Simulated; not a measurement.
# TmMn6Ge6, a composed functional: a self-consistent calculation at fixed positions

Program: an electronic-structure code (development build), plane waves with its own PAW datasets. The cell is strained, with displaced atoms. It was generated, and needn't be a real material.

## Input

Lengths are in Å, energies in eV and positions fractional. Keys for the starting density, mixing and convergence are left out.

```yaml
crystal:
  lattice:
    - [2.558421, 4.361219, 0.009426]
    - [-2.4893, 4.321311, -0.009234]
    - [0.029183, 0.000173, 7.862012]
  atoms:
    - { symbol: Tm, position: [0.983377, 0.993226, 0.015923] }
    - { symbol: Mn, position: [0.519932, 0.50627, 0.248997] }
    - { symbol: Mn, position: [0.524257, 0.008719, 0.25987] }
    - { symbol: Mn, position: [0.999618, 0.475711, 0.233702] }
    - { symbol: Mn, position: [0.957103, 0.525285, 0.751398] }
    - { symbol: Mn, position: [0.531973, 0.98112, 0.732907] }
    - { symbol: Mn, position: [0.493185, 0.519535, 0.770661] }
    - { symbol: Ge, position: [0.354412, 0.362128, 0.52901] }
    - { symbol: Ge, position: [0.664387, 0.694583, 0.474976] }
    - { symbol: Ge, position: [0.342085, 0.316223, 0.994614] }
    - { symbol: Ge, position: [0.666992, 0.669254, 0.011805] }
    - { symbol: Ge, position: [0.996027, 0.956125, 0.335375] }
    - { symbol: Ge, position: [0.968806, 0.027374, 0.631898] }
kpoints:
  mp_grid: { grid: [4, 4, 3], shift: [0.5, 0.0, 0.0] }
magnetization:
  spin_polarized: false
scf:
  occupations: { method: gaussian, width: 0.0345 }
  lower_state_search: standard
hamiltonian:
  pseudopotentials: { kind: paw }
  xc: { exchange: r2scan, correlation: pbe }
basis:
  ecutwfc: 500
```

## Result

- Free energy: -62151.2372 eV per cell, -4780.8644 eV per atom (its zero depends on the PAW datasets)
- Energy extrapolated to zero smearing: -62151.2293 eV per cell
- Valence electrons: 197
- k-points at the start of the run: 24
- Spin: not polarised

Electrons near each atom are the smooth valence density's integral over a sphere (radii in Å: Tm 1.40, Mn 1.40, Ge 1.40). The spheres may overlap, only waves up to 11 Å⁻¹ are summed, and the values aren't ionic charges.

| Atom | Electrons |
|---|---|
| Tm 1 | 21.15 |
| Mn 2 | 15.25 |
| Mn 3 | 15.30 |
| Mn 4 | 15.17 |
| Mn 5 | 15.12 |
| Mn 6 | 15.22 |
| Mn 7 | 15.15 |
| Ge 8 | 13.40 |
| Ge 9 | 13.63 |
| Ge 10 | 13.49 |
| Ge 11 | 13.71 |
| Ge 12 | 13.47 |
| Ge 13 | 13.22 |

Long-wave Fourier components of the smooth valence density, as its integral over the cell times exp(-iG·r), in electrons:

| h k l | d, Å | Re | Im |
|---|---|---|---|
| 0 0 1 | 7.862 | 7.29 | -4.08 |
| 1 0 0 | 4.394 | -8.39 | 14.5 |
| 1 1 0 | 4.341 | -5.42 | 5.79 |
| 0 1 0 | 4.334 | -5.04 | 6.45 |
| 0 0 2 | 3.931 | -16.9 | -6.71 |
| 1 0 1 | 3.846 | 8.45 | -4.20 |
| 1 0 -1 | 3.825 | 5.97 | 3.09 |
| 0 1 -1 | 3.805 | -0.45 | 1.35 |
| 1 1 -1 | 3.800 | 6.12 | -0.04 |
| 1 1 1 | 3.800 | 3.15 | -4.16 |
| 0 1 1 | 3.785 | 2.51 | -5.33 |
| 1 0 2 | 2.939 | 8.71 | -11.8 |
| 0 1 -2 | 2.921 | 20.4 | 2.71 |
| 1 0 -2 | 2.920 | 11.1 | 1.69 |

This state isn't known to be the ground state.
